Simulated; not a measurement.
# TbPd3B, PBE: a self-consistent calculation at fixed positions

Program: an electronic-structure code (development build), plane waves with its own PAW datasets. The cell is a known structure type with other elements put in, at an estimated volume. It was generated, and needn't be a real material.

## Input

Lengths are in Å, energies in eV and positions fractional. Keys for the starting density, mixing and convergence are left out.

```yaml
crystal:
  lattice:
    - [4.112345, 0.0, 0.0]
    - [0.0, 4.112345, 0.0]
    - [0.0, 0.0, 4.112345]
  atoms:
    - { symbol: Tb, position: [0.0, 0.0, 0.0] }
    - { symbol: Pd, position: [0.0, 0.5, 0.5] }
    - { symbol: Pd, position: [0.5, 0.0, 0.5] }
    - { symbol: Pd, position: [0.5, 0.5, 0.0] }
    - { symbol: B, position: [0.5, 0.5, 0.5] }
kpoints:
  mp_grid: { grid: [5, 5, 5], shift: [0.0, 0.0, 0.0] }
magnetization:
  spin_polarized: false
scf:
  occupations: { method: gaussian, width: 0.0271 }
  lower_state_search: "off"
hamiltonian:
  pseudopotentials: { kind: paw }
  xc: pbe
basis:
  ecutwfc: 420
```

## Result

- Free energy: -31014.5052 eV per cell, -6202.9010 eV per atom (its zero depends on the PAW datasets)
- Energy extrapolated to zero smearing: -31014.4881 eV per cell
- Valence electrons: 76
- k-points at the start of the run: 10
- Spin: not polarised

Electrons near each atom are the smooth valence density's integral over a sphere (radii in Å: Tb 1.40, Pd 1.40, B 1.15). The spheres may overlap, only waves up to 11 Å⁻¹ are summed, and the values aren't ionic charges.

| Atom | Electrons |
|---|---|
| Tb 1 | 17.08 |
| Pd 2 | 17.72 |
| Pd 3 | 17.72 |
| Pd 4 | 17.72 |
| B 5 | 3.53 |

Long-wave Fourier components of the smooth valence density, as its integral over the cell times exp(-iG·r), in electrons:

| h k l | d, Å | Re | Im |
|---|---|---|---|
| 0 0 1 | 4.112 | -1.86 | 0.00 |
| 0 1 0 | 4.112 | -1.86 | 0.00 |
| 1 0 0 | 4.112 | -1.86 | 0.00 |
| 0 1 1 | 2.908 | 1.32 | 0.00 |
| 0 1 -1 | 2.908 | 1.32 | 0.00 |
| 1 0 1 | 2.908 | 1.32 | 0.00 |
| 1 0 -1 | 2.908 | 1.32 | 0.00 |
| 1 1 0 | 2.908 | 1.32 | 0.00 |
| 1 -1 0 | 2.908 | 1.32 | 0.00 |
| 1 1 1 | 2.374 | 36.4 | 0.00 |
| 1 1 -1 | 2.374 | 36.4 | 0.00 |
| 1 -1 1 | 2.374 | 36.4 | 0.00 |
| 1 -1 -1 | 2.374 | 36.4 | 0.00 |
| 0 0 2 | 2.056 | 31.6 | 0.00 |

A later search on this cell and these settings reached a state 20 meV per atom lower, so the state above isn't the ground state.
